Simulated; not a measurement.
# Cr2Nd4F8, r2SCAN: a self-consistent calculation at fixed positions

Program: an electronic-structure code (development build), plane waves with its own PAW datasets. The cell is a known structure type with other elements put in, at an estimated volume. It was generated, and needn't be a real material.

## Input

Lengths are in Å, energies in eV and positions fractional. Keys for the starting density, mixing and convergence are left out.

```yaml
crystal:
  lattice:
    - [3.515801, 0.0, 0.0]
    - [0.0, 10.027593, 0.0]
    - [-0.295787, 0.0, 5.941567]
  atoms:
    - { symbol: Cr, position: [0.0, 0.0, 0.0] }
    - { symbol: Cr, position: [0.0, 0.5, 0.5] }
    - { symbol: Nd, position: [0.5128, 0.1826, 0.4272] }
    - { symbol: Nd, position: [0.4872, 0.6826, 0.0728] }
    - { symbol: Nd, position: [0.4872, 0.8174, 0.5728] }
    - { symbol: Nd, position: [0.5128, 0.3174, 0.9272] }
    - { symbol: F, position: [0.5627, 0.4507, 0.2619] }
    - { symbol: F, position: [0.4373, 0.9507, 0.2381] }
    - { symbol: F, position: [0.4373, 0.5493, 0.7381] }
    - { symbol: F, position: [0.5627, 0.0493, 0.7619] }
    - { symbol: F, position: [0.0061, 0.1922, 0.1367] }
    - { symbol: F, position: [0.9939, 0.6922, 0.3633] }
    - { symbol: F, position: [0.9939, 0.8078, 0.8633] }
    - { symbol: F, position: [0.0061, 0.3078, 0.6367] }
kpoints:
  mp_grid: { grid: [5, 2, 3], shift: [0.0, 0.0, 0.5] }
magnetization:
  spin_polarized: false
scf:
  occupations: { method: methfessel_paxton, width: 0.0584 }
  lower_state_search: standard
hamiltonian:
  pseudopotentials: { kind: paw }
  xc: r2scan
basis:
  ecutwfc: 500
```

## Result

- Free energy: -42619.1331 eV per cell, -3044.2238 eV per atom (its zero depends on the PAW datasets)
- Energy extrapolated to zero smearing: -42619.1324 eV per cell
- Valence electrons: 140
- k-points at the start of the run: 16
- Spin: not polarised

Electrons near each atom are the smooth valence density's integral over a sphere (radii in Å: Cr 1.40, Nd 1.40, F 0.96). The spheres may overlap, only waves up to 11 Å⁻¹ are summed, and the values aren't ionic charges.

| Atom | Electrons |
|---|---|
| Cr 1 | 13.27 |
| Cr 2 | 13.27 |
| Nd 3 | 11.68 |
| Nd 4 | 11.68 |
| Nd 5 | 11.68 |
| Nd 6 | 11.68 |
| F 7 | 6.74 |
| F 8 | 6.74 |
| F 9 | 6.74 |
| F 10 | 6.74 |
| F 11 | 6.79 |
| F 12 | 6.79 |
| F 13 | 6.79 |
| F 14 | 6.79 |

Long-wave Fourier components of the smooth valence density, as its integral over the cell times exp(-iG·r), in electrons:

| h k l | d, Å | Re | Im |
|---|---|---|---|
| 0 1 1 | 5.112 | 16.3 | 0.00 |
| 0 1 -1 | 5.112 | 16.3 | 0.00 |
| 0 2 0 | 5.014 | -1.58 | 0.00 |
| 0 2 1 | 3.832 | -9.38 | 0.00 |
| 0 2 -1 | 3.832 | 9.38 | 0.00 |
| 1 0 0 | 3.511 | -8.85 | 0.00 |
| 1 1 0 | 3.314 | 3.96 | 0.00 |
| 1 -1 0 | 3.314 | -3.96 | 0.00 |
| 0 0 2 | 2.971 | 10.2 | 0.00 |
| 1 1 -1 | 2.954 | 39.4 | 0.00 |
| 1 -1 -1 | 2.954 | 39.4 | 0.00 |
| 0 3 1 | 2.913 | 29.0 | 0.00 |
| 0 3 -1 | 2.913 | 29.0 | 0.00 |
| 1 2 0 | 2.876 | 3.54 | 0.00 |

This state isn't known to be the ground state.
